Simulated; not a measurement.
# Cu4Sb2S6, r2SCAN: a self-consistent calculation at fixed positions

Program: an electronic-structure code (development build), plane waves with its own PAW datasets. The cell is a known structure type with other elements put in, then strained and with its atoms displaced. It was generated, and needn't be a real material.

## Input

Lengths are in Å, energies in eV and positions fractional. Keys for the starting density, mixing and convergence are left out.

```yaml
crystal:
  lattice:
    - [6.257036, 0.050604, -0.169012]
    - [3.084186, -5.636846, -0.093047]
    - [2.146963, 0.006822, -6.449951]
  atoms:
    - { symbol: Cu, position: [0.904607, 0.190631, 0.51163] }
    - { symbol: Cu, position: [0.078817, 0.825211, 0.00781] }
    - { symbol: Cu, position: [0.2747, 0.479616, 0.487762] }
    - { symbol: Cu, position: [0.761859, 0.518901, 0.997536] }
    - { symbol: Sb, position: [0.624678, 0.823654, 0.465332] }
    - { symbol: Sb, position: [0.428089, 0.176661, 0.973366] }
    - { symbol: S, position: [0.315548, 0.169378, 0.35236] }
    - { symbol: S, position: [0.457336, 0.848768, 0.839961] }
    - { symbol: S, position: [0.614599, 0.513221, 0.380197] }
    - { symbol: S, position: [0.126398, 0.492565, 0.877018] }
    - { symbol: S, position: [0.97155, 0.838326, 0.374021] }
    - { symbol: S, position: [0.811563, 0.182446, 0.874557] }
kpoints:
  mp_grid: { grid: [4, 3, 3], shift: [0.0, 0.0, 0.0] }
magnetization:
  spin_polarized: false
scf:
  occupations: { method: tetrahedron }
  lower_state_search: "off"
hamiltonian:
  pseudopotentials: { kind: paw }
  xc: r2scan
basis:
  ecutwfc: 500
```

## Result

- Free energy: -44956.7853 eV per cell, -3746.3988 eV per atom (its zero depends on the PAW datasets)
- Valence electrons: 142
- k-points at the start of the run: 19
- Spin: not polarised

Electrons near each atom are the smooth valence density's integral over a sphere (radii in Å: Cu 1.40, Sb 1.40, S 1.32). The spheres may overlap, only waves up to 11 Å⁻¹ are summed, and the values aren't ionic charges.

| Atom | Electrons |
|---|---|
| Cu 1 | 18.61 |
| Cu 2 | 18.65 |
| Cu 3 | 18.87 |
| Cu 4 | 18.82 |
| Sb 5 | 13.72 |
| Sb 6 | 13.57 |
| S 7 | 5.62 |
| S 8 | 5.59 |
| S 9 | 5.75 |
| S 10 | 5.78 |
| S 11 | 5.72 |
| S 12 | 5.57 |

Long-wave Fourier components of the smooth valence density, as its integral over the cell times exp(-iG·r), in electrons:

| h k l | d, Å | Re | Im |
|---|---|---|---|
| 0 0 1 | 6.390 | -0.13 | -0.98 |
| 0 1 0 | 5.662 | -9.21 | -1.35 |
| 1 0 0 | 5.255 | 8.30 | 4.33 |
| 1 1 0 | 5.186 | 4.51 | 3.41 |
| 1 0 1 | 4.843 | 3.70 | 3.57 |
| 1 1 1 | 4.800 | -0.46 | -2.99 |
| 0 1 1 | 4.245 | 6.48 | 13.9 |
| 0 1 -1 | 4.230 | -3.89 | 12.2 |
| 1 0 -1 | 3.563 | 4.18 | 2.60 |
| 1 1 -1 | 3.537 | -4.73 | -5.16 |
| 1 -1 0 | 3.200 | 3.77 | -1.54 |
| 0 0 2 | 3.195 | 74.8 | 23.0 |
| 1 0 2 | 3.193 | 12.8 | -3.96 |
| 1 1 2 | 3.184 | 5.58 | -4.98 |

This state isn't known to be the ground state.
